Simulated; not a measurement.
# HfF5Rb2, a composed functional +U: a self-consistent calculation at fixed positions

Program: an electronic-structure code (development build), plane waves with its own PAW datasets. The cell is a crystal's, with a point defect. It was generated, and needn't be a real material.

## Input

Lengths are in Å, energies in eV and positions fractional. Keys for the starting density, mixing and convergence are left out.

```yaml
crystal:
  lattice:
    - [6.102312, 0.003471, 0.07792]
    - [-3.04815, 5.194353, -0.017641]
    - [0.061165, 0.019324, 4.651649]
  atoms:
    - { symbol: Hf, position: [0.992652, 0.00509, 0.008582] }
    - { symbol: F, position: [0.151117, 0.819244, 0.214972] }
    - { symbol: F, position: [0.16774, 0.34356, 0.209239] }
    - { symbol: F, position: [0.656819, 0.835637, 0.217118] }
    - { symbol: F, position: [0.8378, 0.174593, 0.793718] }
    - { symbol: F, position: [0.844009, 0.663362, 0.779674] }
    - { symbol: Rb, position: [0.341342, 0.677338, 0.68539] }
    - { symbol: Rb, position: [0.670187, 0.33179, 0.316624] }
kpoints:
  mp_grid: { grid: [4, 4, 4], shift: [0.5, 0.0, 0.5] }
magnetization:
  spin_polarized: false
scf:
  occupations: { method: cold, width: 0.2398 }
  lower_state_search: "off"
hamiltonian:
  pseudopotentials: { kind: paw }
  xc: { exchange: rpw86, correlation: none }
  hubbard:
    projectors: all-electron-ortho-atomic
    sites: [{ species: Hf, l: d, u_eff: 7.29 }]
basis:
  ecutwfc: 420
```

## Result

- Free energy: -26222.8818 eV per cell, -3277.8602 eV per atom (its zero depends on the PAW datasets)
- Energy extrapolated to zero smearing: -26222.8745 eV per cell
- Valence electrons: 79
- k-points at the start of the run: 32
- Spin: not polarised

Electrons near each atom are the smooth valence density's integral over a sphere (radii in Å: Hf 1.40, F 0.96, Rb 1.40). The spheres may overlap, only waves up to 11 Å⁻¹ are summed, and the values aren't ionic charges.

| Atom | Electrons |
|---|---|
| Hf 1 | 24.09 |
| F 2 | 6.74 |
| F 3 | 6.75 |
| F 4 | 6.76 |
| F 5 | 6.76 |
| F 6 | 6.73 |
| Rb 7 | 7.46 |
| Rb 8 | 7.45 |

Eigenvalues of the Hubbard occupation matrices (for one spin):

- Hf 1 5d: 0.10 0.11 0.12 0.21 0.27

Long-wave Fourier components of the smooth valence density, as its integral over the cell times exp(-iG·r), in electrons:

| h k l | d, Å | Re | Im |
|---|---|---|---|
| 1 0 0 | 5.263 | 25.6 | 6.62 |
| 1 -1 0 | 5.259 | 16.8 | 7.41 |
| 0 1 0 | 5.196 | 17.7 | 5.36 |
| 0 0 1 | 4.650 | 23.3 | -7.26 |
| 1 0 1 | 3.532 | 16.4 | 3.65 |
| 1 -1 1 | 3.515 | 19.0 | -0.45 |
| 0 1 1 | 3.479 | 18.5 | -3.52 |
| 1 -1 -1 | 3.453 | 22.5 | 6.77 |
| 0 1 -1 | 3.451 | 23.2 | 3.26 |
| 1 0 -1 | 3.440 | 29.4 | -0.29 |
| 2 -1 0 | 3.050 | 20.1 | -0.19 |
| 1 1 0 | 3.014 | 19.9 | 0.63 |
| 1 -2 0 | 3.011 | 8.94 | 2.56 |
| 2 0 0 | 2.632 | 1.90 | -2.98 |

This state isn't known to be the ground state.
